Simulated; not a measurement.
# S4Cs2Fe2, PBE: a self-consistent calculation at fixed positions

Program: an electronic-structure code (development build), plane waves with its own PAW datasets. The cell matches entry 1534325 of the Crystallography Open Database, at 0.988 times its volume per atom.

## Input

Lengths are in Å, energies in eV and positions fractional. Keys for the starting density, mixing and convergence are left out.

```yaml
crystal:
  lattice:
    - [-3.55036375, 5.93553098, 2.69887398]
    - [3.55036375, -5.93553098, 2.69887398]
    - [3.55036375, 5.93553098, -2.69887398]
  atoms:
    - { symbol: S, position: [0.0, 0.244, 0.244] }
    - { symbol: S, position: [0.0, 0.756, 0.756] }
    - { symbol: Cs, position: [0.329, 0.0, 0.329] }
    - { symbol: Cs, position: [0.671, 0.0, 0.671] }
    - { symbol: Fe, position: [0.242, 0.242, 0.0] }
    - { symbol: Fe, position: [0.758, 0.758, 0.0] }
    - { symbol: S, position: [0.651, 0.5, 0.151] }
    - { symbol: S, position: [0.349, 0.5, 0.849] }
kpoints:
  mp_grid: { grid: [4, 4, 3], shift: [0.5, 0.5, 0.5] }
magnetization:
  spin_polarized: false
scf:
  occupations: { method: fermi_dirac }
  lower_state_search: "off"
hamiltonian:
  pseudopotentials: { kind: paw }
  xc: pbe
basis:
  ecutwfc: 420
```

## Result

- Free energy: -23916.7215 eV per cell, -2989.5902 eV per atom (its zero depends on the PAW datasets)
- Energy extrapolated to zero smearing: -23916.5829 eV per cell
- Valence electrons: 74
- k-points at the start of the run: 24
- Spin: not polarised

Electrons near each atom are the smooth valence density's integral over a sphere (radii in Å: S 1.32, Cs 1.40, Fe 1.40). The spheres may overlap, only waves up to 11 Å⁻¹ are summed, and the values aren't ionic charges.

| Atom | Electrons |
|---|---|
| S 1 | 5.39 |
| S 2 | 5.39 |
| Cs 3 | 6.69 |
| Cs 4 | 6.69 |
| Fe 5 | 16.08 |
| Fe 6 | 16.08 |
| S 7 | 5.33 |
| S 8 | 5.33 |

Long-wave Fourier components of the smooth valence density, as its integral over the cell times exp(-iG·r), in electrons:

| h k l | d, Å | Re | Im |
|---|---|---|---|
| 0 0 1 | 6.094 | 29.0 | 0.00 |
| 1 -1 0 | 6.094 | 29.0 | 0.00 |
| 1 -1 1 | 5.936 | 28.4 | 0.00 |
| 0 1 -1 | 4.914 | -0.34 | 0.00 |
| 1 0 0 | 4.914 | -0.34 | 0.00 |
| 0 1 0 | 4.297 | 3.59 | 0.00 |
| 1 0 -1 | 4.297 | 3.59 | 0.00 |
| 1 -1 -1 | 3.550 | 32.6 | 0.00 |
| 0 1 -2 | 3.481 | -0.62 | 0.00 |
| 1 0 1 | 3.481 | -0.62 | 0.00 |
| 1 -2 1 | 3.481 | -0.62 | 0.00 |
| 2 -1 0 | 3.481 | -0.62 | 0.00 |
| 1 -1 2 | 3.457 | 26.1 | 0.00 |
| 2 -2 1 | 3.457 | 26.1 | 0.00 |

This state isn't known to be the ground state.
